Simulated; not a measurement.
# Ag6Se4Cs2, PBE: a self-consistent calculation at fixed positions

Program: an electronic-structure code (development build), plane waves with its own PAW datasets. The cell is a known structure type with other elements put in, then strained and with its atoms displaced. It was generated, and needn't be a real material.

## Input

Lengths are in Å, energies in eV and positions fractional. Keys for the starting density, mixing and convergence are left out.

```yaml
crystal:
  lattice:
    - [0.043598, 4.511126, 0.14794]
    - [8.281811, -2.173185, -0.094743]
    - [3.600057, -0.23618, -7.983399]
  atoms:
    - { symbol: Ag, position: [0.041401, 0.126369, 0.600318] }
    - { symbol: Ag, position: [0.991719, 0.869696, 0.401186] }
    - { symbol: Se, position: [0.53167, 0.047809, 0.799271] }
    - { symbol: Se, position: [0.47223, 0.949223, 0.235901] }
    - { symbol: Ag, position: [0.55542, 0.204213, 0.328423] }
    - { symbol: Ag, position: [0.404793, 0.79247, 0.658032] }
    - { symbol: Ag, position: [0.698123, 0.379458, 0.558975] }
    - { symbol: Ag, position: [0.345061, 0.632789, 0.429934] }
    - { symbol: Se, position: [0.196924, 0.399055, 0.31219] }
    - { symbol: Se, position: [0.751857, 0.615691, 0.686209] }
    - { symbol: Cs, position: [0.123771, 0.266251, 0.965477] }
    - { symbol: Cs, position: [0.853995, 0.710412, 0.045421] }
kpoints:
  mp_grid: { grid: [4, 3, 3], shift: [0.5, 0.5, 0.5] }
magnetization:
  spin_polarized: false
scf:
  occupations: { method: fermi_dirac }
  lower_state_search: "off"
hamiltonian:
  pseudopotentials: { kind: paw }
  xc: pbe
basis:
  ecutwfc: 420
```

## Result

- Free energy: -78765.2567 eV per cell, -6563.7714 eV per atom (its zero depends on the PAW datasets)
- Energy extrapolated to zero smearing: -78765.2558 eV per cell
- Valence electrons: 196
- k-points at the start of the run: 18
- Spin: not polarised

Electrons near each atom are the smooth valence density's integral over a sphere (radii in Å: Ag 1.40, Se 1.40, Cs 1.40). The spheres may overlap, only waves up to 11 Å⁻¹ are summed, and the values aren't ionic charges.

| Atom | Electrons |
|---|---|
| Ag 1 | 18.01 |
| Ag 2 | 18.15 |
| Se 3 | 14.97 |
| Se 4 | 15.17 |
| Ag 5 | 18.07 |
| Ag 6 | 18.09 |
| Ag 7 | 18.05 |
| Ag 8 | 18.19 |
| Se 9 | 15.07 |
| Se 10 | 15.16 |
| Cs 11 | 6.71 |
| Cs 12 | 6.71 |

Long-wave Fourier components of the smooth valence density, as the integral over the cell of the density times exp(-iG·r), in electrons:

| h k l | d, Å | Re | Im |
|---|---|---|---|
| 0 0 1 | 7.961 | -70.9 | -2.94 |
| 0 1 0 | 7.555 | 12.2 | 2.49 |
| 0 1 1 | 7.159 | 0.91 | -3.00 |
| 0 1 -1 | 4.609 | 18.3 | -4.13 |
| 1 0 0 | 4.370 | -25.2 | -3.22 |
| 0 1 2 | 4.341 | -13.5 | 4.38 |
| 1 -1 0 | 4.263 | -13.8 | -1.11 |
| 0 2 1 | 4.142 | 37.1 | -3.84 |
| 1 -1 -1 | 4.076 | -6.91 | -2.22 |
| 0 0 2 | 3.981 | -17.1 | 4.52 |
| 1 0 1 | 3.923 | -20.7 | 3.63 |
| 0 2 0 | 3.778 | -9.21 | -1.84 |
| 1 0 -1 | 3.745 | 22.0 | 2.59 |
| 0 2 2 | 3.580 | -23.3 | 5.66 |

This state isn't known to be the ground state.
